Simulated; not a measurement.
# LuFe2O4, r2SCAN: a self-consistent calculation at fixed positions

Program: an electronic-structure code (development build), plane waves with its own PAW datasets. The cell is a slab in vacuum. It was generated, and needn't be a real material.

## Input

Lengths are in Å, energies in eV and positions fractional. Keys for the starting density, mixing and convergence are left out.

```yaml
crystal:
  lattice:
    - [3.555247, 0.0, 0.0]
    - [-1.762645, 8.734966, 0.0]
    - [0.0, 0.0, 13.188149]
  atoms:
    - { symbol: Lu, position: [0.250881, 0.979688, 0.117865] }
    - { symbol: Fe, position: [0.563825, 0.61064, 0.158887] }
    - { symbol: Fe, position: [0.934405, 0.337546, 0.065648] }
    - { symbol: O, position: [0.428633, 0.366056, 0.142635] }
    - { symbol: O, position: [0.03927, 0.59993, 0.089643] }
    - { symbol: O, position: [0.667784, 0.84432, 0.183284] }
    - { symbol: O, position: [0.806274, 0.115188, 0.049057] }
kpoints:
  mp_grid: { grid: [5, 2, 1], shift: [0.5, 0.5, 0.0] }
magnetization:
  spin_polarized: false
scf:
  occupations: { method: fermi_dirac, width: 0.1402 }
  lower_state_search: "off"
hamiltonian:
  pseudopotentials: { kind: paw }
  xc: r2scan
basis:
  ecutwfc: 500
```

## Result

- Free energy: -25985.1445 eV per cell, -3712.1635 eV per atom (its zero depends on the PAW datasets)
- Energy extrapolated to zero smearing: -25984.8081 eV per cell
- Valence electrons: 81
- k-points at the start of the run: 5
- Spin: not polarised

Electrons near each atom are the smooth valence density's integral over a sphere (radii in Å: Lu 1.40, Fe 1.40, O 0.95). The spheres may overlap, only waves up to 11 Å⁻¹ are summed, and the values aren't ionic charges.

| Atom | Electrons |
|---|---|
| Lu 1 | 22.68 |
| Fe 2 | 15.43 |
| Fe 3 | 15.37 |
| O 4 | 5.53 |
| O 5 | 5.54 |
| O 6 | 5.62 |
| O 7 | 5.64 |

Long-wave Fourier components of the smooth valence density, as its integral over the cell times exp(-iG·r), in electrons:

| h k l | d, Å | Re | Im |
|---|---|---|---|
| 0 0 1 | 13.188 | 57.5 | -50.8 |
| 0 1 0 | 8.735 | 2.64 | -0.15 |
| 0 1 1 | 7.282 | 9.14 | -7.19 |
| 0 1 -1 | 7.282 | -4.08 | -4.51 |
| 0 0 2 | 6.594 | 7.94 | -64.9 |
| 0 1 2 | 5.263 | 3.91 | -18.5 |
| 0 1 -2 | 5.263 | -0.73 | -12.3 |
| 0 0 3 | 4.396 | -28.5 | -41.0 |
| 0 2 0 | 4.367 | 15.5 | 3.74 |
| 0 2 1 | 4.146 | 12.7 | -8.04 |
| 0 2 -1 | 4.146 | 9.00 | 14.3 |
| 0 1 3 | 3.927 | -11.0 | -20.5 |
| 0 1 -3 | 3.927 | 8.81 | -12.0 |
| 0 2 2 | 3.641 | 2.59 | -13.8 |

This state isn't known to be the ground state.
